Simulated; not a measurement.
# Si15C16, PBE: a self-consistent calculation at fixed positions

Program: an electronic-structure code (development build), plane waves with its own PAW datasets. The cell is a crystal's, with a point defect. It was generated, and needn't be a real material. It carries a charge of -3 e.

## Input

Lengths are in Å, energies in eV and positions fractional. Keys for the starting density, mixing and convergence are left out.

```yaml
crystal:
  lattice:
    - [-4.34358297, 4.34358297, 4.34358297]
    - [4.34358297, -4.34358297, 4.34358297]
    - [4.34358297, 4.34358297, -4.34358297]
  atoms:
    - { symbol: Si, position: [0.0, 0.25, 0.75] }
    - { symbol: Si, position: [0.0, 0.5, 0.5] }
    - { symbol: Si, position: [0.0, 0.75, 0.25] }
    - { symbol: Si, position: [0.25, 0.0, 0.75] }
    - { symbol: Si, position: [0.25, 0.25, 0.5] }
    - { symbol: Si, position: [0.25, 0.5, 0.25] }
    - { symbol: Si, position: [0.25, 0.75, 0.0] }
    - { symbol: Si, position: [0.5, 0.0, 0.5] }
    - { symbol: Si, position: [0.5, 0.25, 0.25] }
    - { symbol: Si, position: [0.5, 0.5, 0.0] }
    - { symbol: Si, position: [0.5, 0.75, 0.75] }
    - { symbol: Si, position: [0.75, 0.0, 0.25] }
    - { symbol: Si, position: [0.75, 0.25, 0.0] }
    - { symbol: Si, position: [0.75, 0.5, 0.75] }
    - { symbol: Si, position: [0.75, 0.75, 0.5] }
    - { symbol: C, position: [0.24618466, 0.24618466, 0.24618466], spin: 0.25 }
    - { symbol: C, position: [0.25, 0.5, 0.0] }
    - { symbol: C, position: [0.25, 0.75, 0.75] }
    - { symbol: C, position: [0.25, 0.0, 0.5] }
    - { symbol: C, position: [0.5, 0.25, 0.0] }
    - { symbol: C, position: [0.5, 0.5, 0.75] }
    - { symbol: C, position: [0.5, 0.75, 0.5] }
    - { symbol: C, position: [0.5, 0.0, 0.25] }
    - { symbol: C, position: [0.75, 0.25, 0.75] }
    - { symbol: C, position: [0.75, 0.5, 0.5] }
    - { symbol: C, position: [0.75, 0.75, 0.25] }
    - { symbol: C, position: [0.75381534, 0.0, 0.0], spin: 0.25 }
    - { symbol: C, position: [0.0, 0.25, 0.5] }
    - { symbol: C, position: [0.0, 0.5, 0.25] }
    - { symbol: C, position: [0.0, 0.75381534, 0.0], spin: 0.25 }
    - { symbol: C, position: [0.0, 0.0, 0.75381534], spin: 0.25 }
kpoints:
  mp_grid: { grid: [3, 3, 3], shift: [0.5, 0.5, 0.5] }
magnetization:
  spin_polarized: true
scf:
  occupations: { method: gaussian, width: 0.0362 }
hamiltonian:
  pseudopotentials: { kind: paw }
  xc: pbe
basis:
  ecutwfc: 420
total_charge: -3
```

## Result

- Free energy: -13520.2841 eV per cell, -436.1382 eV per atom (its zero depends on the PAW datasets)
- Energy extrapolated to zero smearing: -13520.2829 eV per cell
- Valence electrons: 127
- k-points at the start of the run: 4
- Spin: collinear
- Total spin moment of the cell: about 1.0 μB

Electrons near each atom are the smooth valence density's integral over a sphere (radii in Å: Si 1.40, C 1.06). The spheres may overlap, only waves up to 11 Å⁻¹ are summed, and the values aren't ionic charges. The spin moments are the program's own, from other spheres that don't overlap.

| Atom | Electrons | Spin moment, μB |
|---|---|---|
| Si 1 | 4.64 | 0.00 |
| Si 2 | 4.67 | 0.00 |
| Si 3 | 4.64 | 0.00 |
| Si 4 | 4.64 | 0.00 |
| Si 5 | 4.64 | 0.00 |
| Si 6 | 4.64 | 0.00 |
| Si 7 | 4.64 | 0.00 |
| Si 8 | 4.67 | 0.00 |
| Si 9 | 4.64 | 0.00 |
| Si 10 | 4.67 | 0.00 |
| Si 11 | 4.64 | 0.00 |
| Si 12 | 4.64 | 0.00 |
| Si 13 | 4.64 | 0.00 |
| Si 14 | 4.64 | 0.00 |
| Si 15 | 4.64 | 0.00 |
| C 16 | 4.02 | 0.12 |
| C 17 | 4.32 | 0.01 |
| C 18 | 4.32 | 0.01 |
| C 19 | 4.32 | 0.01 |
| C 20 | 4.32 | 0.01 |
| C 21 | 4.32 | 0.01 |
| C 22 | 4.32 | 0.01 |
| C 23 | 4.32 | 0.01 |
| C 24 | 4.32 | 0.01 |
| C 25 | 4.32 | 0.01 |
| C 26 | 4.32 | 0.01 |
| C 27 | 4.02 | 0.12 |
| C 28 | 4.32 | 0.01 |
| C 29 | 4.32 | 0.01 |
| C 30 | 4.02 | 0.12 |
| C 31 | 4.02 | 0.12 |

Long-wave Fourier components of the smooth valence density, as the integral over the cell of the density times exp(-iG·r), in electrons:

| h k l | d, Å | Re | Im |
|---|---|---|---|
| 0 0 1 | 6.143 | -2.49 | 0.00 |
| 0 1 0 | 6.143 | -2.49 | 0.00 |
| 0 1 -1 | 6.143 | -2.49 | 0.00 |
| 1 0 0 | 6.143 | -2.49 | 0.00 |
| 1 0 -1 | 6.143 | -2.49 | 0.00 |
| 1 -1 0 | 6.143 | -2.49 | 0.00 |
| 1 1 -1 | 4.344 | -1.73 | 0.00 |
| 1 -1 1 | 4.344 | -1.73 | 0.00 |
| 1 -1 -1 | 4.344 | -1.73 | 0.00 |
| 0 1 1 | 3.546 | -1.31 | -0.04 |
| 0 1 -2 | 3.546 | -1.31 | -0.04 |
| 0 2 -1 | 3.546 | -1.31 | 0.04 |
| 1 0 1 | 3.546 | -1.31 | -0.04 |
| 1 0 -2 | 3.546 | -1.31 | -0.04 |

This state isn't known to be the ground state.
